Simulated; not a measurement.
# Cu2Cr4O8, PBE +U: a self-consistent calculation at fixed positions

Program: an electronic-structure code (development build), plane waves with its own PAW datasets. The cell matches entry 2006190 of the Crystallography Open Database, at 0.985 times its volume per atom.

## Input

Lengths are in Å, energies in eV and positions fractional. Keys for the starting density, mixing and convergence are left out.

```yaml
crystal:
  lattice:
    - [-3.00159297, 3.00159297, 3.87444811]
    - [3.00159297, -3.00159297, 3.87444811]
    - [3.00159297, 3.00159297, -3.87444811]
  atoms:
    - { symbol: Cu, position: [0.125, 0.875, 0.25] }
    - { symbol: Cu, position: [0.875, 0.125, 0.75] }
    - { symbol: Cr, position: [0.0, 0.5, 0.5] }
    - { symbol: Cr, position: [0.5, 0.5, 0.5] }
    - { symbol: Cr, position: [0.5, 0.5, 0.0] }
    - { symbol: Cr, position: [0.5, 0.0, 0.0] }
    - { symbol: O, position: [0.7152, 0.248, 0.4672] }
    - { symbol: O, position: [0.248, 0.2808, 0.5328] }
    - { symbol: O, position: [0.2808, 0.248, 0.0328] }
    - { symbol: O, position: [0.248, 0.7152, 0.9672] }
    - { symbol: O, position: [0.2848, 0.752, 0.5328] }
    - { symbol: O, position: [0.752, 0.2848, 0.0328] }
    - { symbol: O, position: [0.7192, 0.752, 0.9672] }
    - { symbol: O, position: [0.752, 0.7192, 0.4672] }
kpoints:
  mp_grid: { grid: [4, 4, 4], shift: [0.5, 0.5, 0.5] }
magnetization:
  spin_polarized: true
scf:
  occupations: { method: fermi_dirac }
hamiltonian:
  pseudopotentials: { kind: paw }
  xc: pbe
  hubbard:
    projectors: all-electron-ortho-atomic
    sites:
      - { species: Cr, l: d, u_eff: 3.68 }
      - { species: Cu, l: d, u_eff: 4.24 }
      - { species: O, l: p, u_eff: 6.2 }
total_charge: 1
basis:
  ecutwfc: 420
```

## Result

- Free energy: -31284.4715 eV per cell, -2234.6051 eV per atom (its zero depends on the PAW datasets)
- Energy extrapolated to zero smearing: -31284.3942 eV per cell
- Valence electrons: 141
- k-points at the start of the run: 32 (the crystal's symmetry wasn't imposed)
- Spin: collinear
- Total spin moment of the cell: about 9.0 μB

Electrons near each atom are the smooth valence density's integral over a sphere (radii in Å: Cu 1.40, Cr 1.40, O 0.95). The spheres may overlap, only waves up to 11 Å⁻¹ are summed, and the values aren't ionic charges. The spin moments are the program's own, from other spheres that don't overlap.

| Atom | Electrons | Spin moment, μB |
|---|---|---|
| Cu 1 | 18.82 | -0.81 |
| Cu 2 | 18.82 | -0.81 |
| Cr 3 | 13.99 | 2.41 |
| Cr 4 | 13.99 | 2.41 |
| Cr 5 | 13.99 | 2.41 |
| Cr 6 | 13.99 | 2.41 |
| O 7 | 5.83 | -0.14 |
| O 8 | 5.83 | -0.14 |
| O 9 | 5.83 | -0.14 |
| O 10 | 5.83 | -0.14 |
| O 11 | 5.83 | -0.14 |
| O 12 | 5.83 | -0.14 |
| O 13 | 5.83 | -0.14 |
| O 14 | 5.83 | -0.14 |

Long-wave Fourier components of the smooth valence density, as its integral over the cell times exp(-iG·r), in electrons:

| h k l | d, Å | Re | Im |
|---|---|---|---|
| 0 1 0 | 4.746 | -3.45 | 0.00 |
| 0 1 -1 | 4.746 | 3.45 | 0.00 |
| 1 0 0 | 4.746 | -3.45 | 0.00 |
| 1 0 -1 | 4.746 | -3.45 | 0.00 |
| 1 -1 1 | 3.002 | -30.3 | 0.00 |
| 1 -1 -1 | 3.002 | 30.3 | 0.00 |
| 0 2 -1 | 2.862 | -27.9 | 0.00 |
| 1 1 0 | 2.862 | 27.9 | 0.00 |
| 1 1 -2 | 2.862 | -27.9 | 0.00 |
| 2 0 -1 | 2.862 | 27.9 | 0.00 |
| 0 1 1 | 2.537 | 31.6 | 0.00 |
| 0 1 -2 | 2.537 | -31.6 | 0.00 |
| 1 0 1 | 2.537 | -31.6 | 0.00 |
| 1 0 -2 | 2.537 | -31.6 | 0.00 |

This state isn't known to be the ground state.
